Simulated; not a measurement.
# Y2Sb2Pt2Sn2Lu2Ag2, a composed functional: a self-consistent calculation at fixed positions

Program: an electronic-structure code (development build), plane waves with its own PAW datasets. The cell is a stack of two films. It was generated, and needn't be a real material.

## Input

Lengths are in Å, energies in eV and positions fractional. Keys for the starting density, mixing and convergence are left out.

```yaml
crystal:
  lattice:
    - [4.6822, -0.031331, -0.00667]
    - [-2.313966, -4.052054, 0.024429]
    - [-0.022578, -0.082455, 15.718034]
  atoms:
    - { symbol: "Y", position: [0.624076, 0.48001, 0.175382] }
    - { symbol: "Y", position: [0.962559, 0.098601, 0.412662] }
    - { symbol: Sb, position: [0.938042, 0.0949, 0.072632] }
    - { symbol: Sb, position: [0.277815, 0.71354, 0.29577] }
    - { symbol: Pt, position: [0.29678, 0.781219, 0.125987] }
    - { symbol: Pt, position: [0.687811, 0.496209, 0.358264] }
    - { symbol: Sn, position: [0.050121, 0.537284, 0.936259] }
    - { symbol: Sn, position: [0.738384, 0.915489, 0.679457] }
    - { symbol: Lu, position: [0.41896, 0.21696, 0.799688] }
    - { symbol: Lu, position: [0.416512, 0.262826, 0.57319] }
    - { symbol: Ag, position: [0.070759, 0.602186, 0.647051] }
    - { symbol: Ag, position: [0.73223, 0.845583, 0.89104] }
kpoints:
  mp_grid: { grid: [5, 5, 2], shift: [0.0, 0.5, 0.0] }
magnetization:
  spin_polarized: false
scf:
  occupations: { method: fermi_dirac }
  lower_state_search: "off"
hamiltonian:
  pseudopotentials: { kind: paw }
  xc: { exchange: rpw86, correlation: lda }
basis:
  ecutwfc: 420
```

## Result

- Free energy: -103848.9798 eV per cell, -8654.0817 eV per atom (its zero depends on the PAW datasets)
- Energy extrapolated to zero smearing: -103848.8792 eV per cell
- Valence electrons: 204
- k-points at the start of the run: 26
- Spin: not polarised

Electrons near each atom are the smooth valence density's integral over a sphere (radii in Å: Y 1.40, Sb 1.40, Pt 1.40, Sn 1.40, Lu 1.40, Ag 1.40). The spheres may overlap, only waves up to 11 Å⁻¹ are summed, and the values aren't ionic charges.

| Atom | Electrons |
|---|---|
| Y 1 | 9.10 |
| Y 2 | 9.01 |
| Sb 3 | 13.29 |
| Sb 4 | 13.35 |
| Pt 5 | 17.19 |
| Pt 6 | 17.19 |
| Sn 7 | 12.34 |
| Sn 8 | 12.46 |
| Lu 9 | 22.78 |
| Lu 10 | 22.88 |
| Ag 11 | 18.27 |
| Ag 12 | 18.24 |

Long-wave Fourier components of the smooth valence density, as its integral over the cell times exp(-iG·r), in electrons:

| h k l | d, Å | Re | Im |
|---|---|---|---|
| 0 0 1 | 15.717 | 1.50 | 16.8 |
| 0 0 2 | 7.859 | -13.4 | -8.25 |
| 0 0 3 | 5.239 | 8.44 | 8.52 |
| 1 0 0 | 4.082 | -12.8 | -4.54 |
| 0 1 0 | 4.067 | -7.89 | 2.40 |
| 1 -1 0 | 4.035 | 4.41 | -16.5 |
| 1 0 1 | 3.953 | 10.3 | -1.33 |
| 1 0 -1 | 3.948 | 13.1 | 10.8 |
| 0 1 1 | 3.948 | 35.2 | 32.9 |
| 0 0 4 | 3.929 | -57.7 | -17.2 |
| 0 1 -1 | 3.928 | -5.31 | 6.55 |
| 1 -1 -1 | 3.915 | -17.6 | 11.1 |
| 1 -1 1 | 3.901 | 1.98 | 36.3 |
| 0 1 2 | 3.628 | 4.88 | -14.9 |

This state isn't known to be the ground state.
